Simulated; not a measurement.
# H2LiSn, PBE: a self-consistent calculation at fixed positions

Program: an electronic-structure code (development build), plane waves with its own PAW datasets. The cell is a known structure type with other elements put in, then strained and with its atoms displaced. It was generated, and needn't be a real material.

## Input

Lengths are in Å, energies in eV and positions fractional. Keys for the starting density, mixing and convergence are left out.

```yaml
crystal:
  lattice:
    - [0.001687, 2.843827, 2.867698]
    - [2.873745, 0.017607, 2.851779]
    - [2.868495, 2.822658, 0.022857]
  atoms:
    - { symbol: H, position: [0.268303, 0.214028, 0.302851] }
    - { symbol: H, position: [0.697716, 0.761666, 0.779568] }
    - { symbol: Li, position: [0.525072, 0.469458, 0.471765] }
    - { symbol: Sn, position: [0.015634, 0.975314, 0.01563] }
kpoints:
  mp_grid: { grid: [5, 6, 6], shift: [0.0, 0.5, 0.0] }
magnetization:
  spin_polarized: false
scf:
  occupations: { method: methfessel_paxton, width: 0.0299 }
  lower_state_search: "off"
hamiltonian:
  pseudopotentials: { kind: paw }
  xc: pbe
basis:
  ecutwfc: 420
```

## Result

- Free energy: -6259.1552 eV per cell, -1564.7888 eV per atom (its zero depends on the PAW datasets)
- Energy extrapolated to zero smearing: -6259.1552 eV per cell
- Valence electrons: 19
- k-points at the start of the run: 90
- Spin: not polarised

Electrons near each atom are the smooth valence density's integral over a sphere (radii in Å: H 0.66, Li 1.40, Sn 1.40). The spheres may overlap, only waves up to 11 Å⁻¹ are summed, and the values aren't ionic charges.

| Atom | Electrons |
|---|---|
| H 1 | 0.56 |
| H 2 | 0.57 |
| Li 3 | 2.76 |
| Sn 4 | 12.19 |

Long-wave Fourier components of the smooth valence density, as its integral over the cell times exp(-iG·r), in electrons:

| h k l | d, Å | Re | Im |
|---|---|---|---|
| 1 1 1 | 3.304 | 7.13 | -0.81 |
| 1 0 0 | 3.302 | 6.53 | -0.58 |
| 0 1 0 | 3.277 | 6.97 | 1.00 |
| 0 0 1 | 3.269 | 6.71 | -1.19 |
| 0 1 1 | 2.870 | 8.16 | 1.34 |
| 1 1 0 | 2.848 | 8.21 | 0.27 |
| 1 0 1 | 2.824 | 8.06 | -1.26 |
| 1 2 1 | 2.024 | 7.47 | 1.17 |
| 2 1 1 | 2.019 | 7.48 | -0.61 |
| 1 0 -1 | 2.019 | 7.45 | -0.15 |
| 1 -1 0 | 2.014 | 7.25 | -1.77 |
| 1 1 2 | 2.012 | 7.34 | -0.46 |
| 0 1 -1 | 1.992 | 7.24 | 1.59 |
| 1 2 2 | 1.730 | 3.04 | -0.67 |

This state isn't known to be the ground state.
